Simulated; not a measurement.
# CdF6B3TlSn, PBE: a self-consistent calculation at fixed positions

Program: an electronic-structure code (development build), plane waves with its own PAW datasets. The cell is a crystal's, with a point defect. It was generated, and needn't be a real material.

## Input

Lengths are in Å, energies in eV and positions fractional. Keys for the starting density, mixing and convergence are left out.

```yaml
crystal:
  lattice:
    - [4.201597, 2.537295, 3.52065]
    - [-4.083861, 2.640949, 3.300688]
    - [0.148635, -5.153785, 3.393168]
  atoms:
    - { symbol: Cd, position: [0.099716, 0.102344, 0.097026] }
    - { symbol: F, position: [0.274684, 0.194101, 0.676015] }
    - { symbol: F, position: [0.653685, 0.300055, 0.175285] }
    - { symbol: F, position: [0.173373, 0.654331, 0.314808] }
    - { symbol: F, position: [0.900399, 0.203187, 0.672868] }
    - { symbol: F, position: [0.694044, 0.882288, 0.209152] }
    - { symbol: F, position: [0.210349, 0.689523, 0.908912] }
    - { symbol: B, position: [0.085846, 0.127139, 0.588563] }
    - { symbol: B, position: [0.602468, 0.081785, 0.136917] }
    - { symbol: B, position: [0.122889, 0.576746, 0.081057] }
    - { symbol: Tl, position: [0.632546, 0.626334, 0.618837] }
    - { symbol: Sn, position: [0.581678, 0.097363, 0.506331] }
kpoints:
  mp_grid: { grid: [3, 3, 3], shift: [0.0, 0.5, 0.0] }
magnetization:
  spin_polarized: false
scf:
  occupations: { method: fermi_dirac }
hamiltonian:
  pseudopotentials: { kind: paw }
  xc: pbe
basis:
  ecutwfc: 420
```

## Result

- Free energy: -31033.5009 eV per cell, -2586.1251 eV per atom (its zero depends on the PAW datasets)
- Energy extrapolated to zero smearing: -31033.4656 eV per cell
- Valence electrons: 98
- k-points at the start of the run: 14
- Spin: not polarised

Electrons near each atom are the smooth valence density's integral over a sphere (radii in Å: Cd 1.40, F 0.96, B 1.15, Tl 1.40, Sn 1.40). The spheres may overlap, only waves up to 11 Å⁻¹ are summed, and the values aren't ionic charges.

| Atom | Electrons |
|---|---|
| Cd 1 | 18.55 |
| F 2 | 6.89 |
| F 3 | 6.84 |
| F 4 | 6.70 |
| F 5 | 6.90 |
| F 6 | 6.82 |
| F 7 | 6.76 |
| B 8 | 5.17 |
| B 9 | 4.65 |
| B 10 | 3.56 |
| Tl 11 | 11.22 |
| Sn 12 | 12.34 |

Long-wave Fourier components of the smooth valence density, as its integral over the cell times exp(-iG·r), in electrons:

| h k l | d, Å | Re | Im |
|---|---|---|---|
| 0 0 1 | 6.151 | -2.00 | -7.25 |
| 1 0 0 | 6.037 | 1.61 | -1.45 |
| 0 1 0 | 5.854 | 18.7 | -14.2 |
| 0 1 -1 | 4.428 | 2.13 | 9.41 |
| 1 0 -1 | 4.332 | 18.5 | -11.6 |
| 1 0 1 | 4.285 | 19.9 | -19.4 |
| 1 1 0 | 4.271 | 5.84 | -5.00 |
| 1 -1 0 | 4.138 | 2.78 | 5.07 |
| 0 1 1 | 4.075 | 4.50 | -7.53 |
| 1 1 -1 | 3.626 | 0.36 | -3.35 |
| 1 -1 1 | 3.517 | 6.07 | 5.13 |
| 1 1 1 | 3.401 | 20.6 | -9.23 |
| 1 -1 -1 | 3.355 | 7.21 | -4.96 |
| 0 0 2 | 3.075 | -1.00 | -30.8 |

This state isn't known to be the ground state.
